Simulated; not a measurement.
# Hg3SbS3, PBE: a self-consistent calculation at fixed positions

Program: an electronic-structure code (development build), plane waves with its own PAW datasets. The cell is a known structure type with other elements put in, at an estimated volume. It was generated, and needn't be a real material.

## Input

Lengths are in Å, energies in eV and positions fractional. Keys for the starting density, mixing and convergence are left out.

```yaml
crystal:
  lattice:
    - [6.050858, 0.0, 0.0]
    - [-1.65464, 5.820223, 0.0]
    - [-1.65464, -2.190607, 5.392243]
  atoms:
    - { symbol: Hg, position: [0.9957, 0.9957, 0.6088] }
    - { symbol: Hg, position: [0.6088, 0.9957, 0.9957] }
    - { symbol: Hg, position: [0.9957, 0.6088, 0.9957] }
    - { symbol: Sb, position: [0.4458, 0.4458, 0.4458] }
    - { symbol: S, position: [0.431, 0.431, 0.067] }
    - { symbol: S, position: [0.067, 0.431, 0.431] }
    - { symbol: S, position: [0.431, 0.067, 0.431] }
kpoints:
  mp_grid: { grid: [4, 4, 4], shift: [0.0, 0.0, 0.0] }
magnetization:
  spin_polarized: false
scf:
  occupations: { method: fermi_dirac }
  lower_state_search: "off"
hamiltonian:
  pseudopotentials: { kind: paw }
  xc: pbe
basis:
  ecutwfc: 420
```

## Result

- Free energy: -50628.9439 eV per cell, -7232.7063 eV per atom (its zero depends on the PAW datasets)
- Energy extrapolated to zero smearing: -50628.8445 eV per cell
- Valence electrons: 93
- k-points at the start of the run: 13
- Spin: not polarised

Electrons near each atom are the smooth valence density's integral over a sphere (radii in Å: Hg 1.40, Sb 1.40, S 1.32). The spheres may overlap, only waves up to 11 Å⁻¹ are summed, and the values aren't ionic charges.

| Atom | Electrons |
|---|---|
| Hg 1 | 18.40 |
| Hg 2 | 18.40 |
| Hg 3 | 18.40 |
| Sb 4 | 13.47 |
| S 5 | 5.29 |
| S 6 | 5.29 |
| S 7 | 5.29 |

Long-wave Fourier components of the smooth valence density, as its integral over the cell times exp(-iG·r), in electrons:

| h k l | d, Å | Re | Im |
|---|---|---|---|
| 0 0 1 | 5.392 | 5.12 | 1.78 |
| 0 1 0 | 5.392 | 5.12 | 1.78 |
| 1 0 0 | 5.392 | 5.12 | 1.78 |
| 1 0 -1 | 4.828 | 1.90 | 0.00 |
| 0 1 -1 | 4.828 | 1.90 | 0.00 |
| 1 -1 0 | 4.828 | 1.90 | 0.00 |
| 1 -1 1 | 3.597 | -35.0 | 5.50 |
| 1 -1 -1 | 3.597 | -35.0 | -5.50 |
| 1 1 -1 | 3.597 | -35.0 | 5.50 |
| 1 0 1 | 3.250 | -4.63 | 25.1 |
| 0 1 1 | 3.250 | -4.63 | 25.1 |
| 1 1 0 | 3.250 | -4.63 | 25.1 |
| 1 0 -2 | 2.885 | -5.01 | 18.8 |
| 0 1 -2 | 2.885 | -5.01 | 18.8 |

This state isn't known to be the ground state.
